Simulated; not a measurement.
# O6Cu2N2, a composed functional: a self-consistent calculation at fixed positions

Program: an electronic-structure code (development build), plane waves with its own PAW datasets. The cell is a known structure type with other elements put in, at an estimated volume. It was generated, and needn't be a real material.

## Input

Lengths are in Å, energies in eV and positions fractional. Keys for the starting density, mixing and convergence are left out.

```yaml
crystal:
  lattice:
    - [4.41776488, 0.0, 0.0]
    - [0.0, 7.38436534, 0.0]
    - [0.0, 0.0, 2.72579924]
  atoms:
    - { symbol: O, position: [0.2672, 0.0753, 0.5] }
    - { symbol: O, position: [0.7328, 0.9247, 0.5] }
    - { symbol: O, position: [0.2672, 0.4247, 0.5] }
    - { symbol: O, position: [0.7328, 0.5753, 0.5] }
    - { symbol: Cu, position: [0.5, 0.0, 0.0] }
    - { symbol: Cu, position: [0.5, 0.5, 0.0] }
    - { symbol: "N", position: [0.0515, 0.25, 0.5] }
    - { symbol: "N", position: [0.9485, 0.75, 0.5] }
    - { symbol: O, position: [0.8425, 0.25, 0.0] }
    - { symbol: O, position: [0.1575, 0.75, 0.0] }
kpoints:
  mp_grid: { grid: [4, 3, 7], shift: [0.0, 0.5, 0.5] }
magnetization:
  spin_polarized: false
scf:
  occupations: { method: gaussian, width: 0.0101 }
  lower_state_search: "off"
hamiltonian:
  pseudopotentials: { kind: paw }
  xc: { exchange: { rpw86: 0.53, pbe: 0.47 }, correlation: lda }
basis:
  ecutwfc: 420
```

## Result

- Free energy: -17577.1733 eV per cell, -1757.7173 eV per atom (its zero depends on the PAW datasets)
- Energy extrapolated to zero smearing: -17577.1732 eV per cell
- Valence electrons: 84
- k-points at the start of the run: 24
- Spin: not polarised

Electrons near each atom are the smooth valence density's integral over a sphere (radii in Å: O 0.95, Cu 1.40, N 1.02). The spheres may overlap, only waves up to 11 Å⁻¹ are summed, and the values aren't ionic charges.

| Atom | Electrons |
|---|---|
| O 1 | 5.75 |
| O 2 | 5.75 |
| O 3 | 5.75 |
| O 4 | 5.75 |
| Cu 5 | 20.22 |
| Cu 6 | 20.22 |
| N 7 | 4.72 |
| N 8 | 4.72 |
| O 9 | 5.53 |
| O 10 | 5.53 |

Long-wave Fourier components of the smooth valence density, as its integral over the cell times exp(-iG·r), in electrons:

| h k l | d, Å | Re | Im |
|---|---|---|---|
| 1 0 0 | 4.418 | -22.1 | 0.00 |
| 1 1 0 | 3.791 | -2.95 | 0.00 |
| 1 -1 0 | 3.791 | 2.95 | 0.00 |
| 0 2 0 | 3.692 | 26.1 | 0.00 |
| 1 2 0 | 2.833 | -39.1 | 0.00 |
| 1 -2 0 | 2.833 | -39.1 | 0.00 |
| 0 0 1 | 2.726 | 13.9 | 0.00 |
| 1 0 1 | 2.320 | -24.4 | 0.00 |
| 1 0 -1 | 2.320 | -24.4 | 0.00 |
| 1 1 1 | 2.213 | 13.3 | 0.00 |
| 1 1 -1 | 2.213 | 13.3 | 0.00 |
| 1 -1 1 | 2.213 | -13.3 | 0.00 |
| 1 -1 -1 | 2.213 | -13.3 | 0.00 |
| 2 0 0 | 2.209 | 12.2 | 0.00 |

This state isn't known to be the ground state.
